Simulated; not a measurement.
# InSb, r2SCAN: a self-consistent calculation at fixed positions

Program: an electronic-structure code (development build), plane waves with its own PAW datasets. The cell is a known structure type with other elements put in, then strained and with its atoms displaced. It was generated, and needn't be a real material.

## Input

Lengths are in Å, energies in eV and positions fractional. Keys for the starting density, mixing and convergence are left out.

```yaml
crystal:
  lattice:
    - [0.004798, 3.076012, 3.084453]
    - [3.041517, -0.025608, 3.114859]
    - [2.947591, 3.012491, 0.068319]
  atoms:
    - { symbol: In, position: [0.505098, 0.502141, 0.474458] }
    - { symbol: Sb, position: [0.987415, 0.985353, 0.027382] }
kpoints:
  mp_grid: { grid: [5, 5, 5], shift: [0.0, 0.0, 0.0] }
magnetization:
  spin_polarized: false
scf:
  occupations: { method: tetrahedron }
  lower_state_search: "off"
hamiltonian:
  pseudopotentials: { kind: paw }
  xc: r2scan
basis:
  ecutwfc: 500
```

## Result

- Free energy: -12110.9746 eV per cell, -6055.4873 eV per atom (its zero depends on the PAW datasets)
- Valence electrons: 28
- k-points at the start of the run: 63
- Spin: not polarised

Electrons near each atom are the smooth valence density's integral over a sphere (radii in Å: In 1.40, Sb 1.40). The spheres may overlap, only waves up to 11 Å⁻¹ are summed, and the values aren't ionic charges.

| Atom | Electrons |
|---|---|
| In 1 | 11.37 |
| Sb 2 | 13.14 |

Long-wave Fourier components of the smooth valence density, as its integral over the cell times exp(-iG·r), in electrons:

| h k l | d, Å | Re | Im |
|---|---|---|---|
| 0 1 0 | 3.566 | 1.48 | 1.05 |
| 1 1 1 | 3.525 | 1.57 | -1.00 |
| 1 0 0 | 3.517 | 1.48 | 1.07 |
| 0 0 1 | 3.420 | 1.45 | -3.05 |
| 1 1 0 | 3.064 | 16.5 | 1.18 |
| 1 0 1 | 3.056 | 16.5 | 0.15 |
| 0 1 1 | 2.990 | 16.2 | 0.40 |
| 2 1 1 | 2.178 | 11.7 | 0.94 |
| 1 2 1 | 2.176 | 11.7 | 1.12 |
| 1 -1 0 | 2.170 | 11.7 | -0.18 |
| 0 1 -1 | 2.150 | 11.3 | 0.73 |
| 1 1 2 | 2.106 | 11.0 | 0.34 |
| 1 0 -1 | 2.106 | 11.0 | 0.55 |
| 2 2 1 | 1.862 | 0.96 | 0.56 |

This state isn't known to be the ground state.
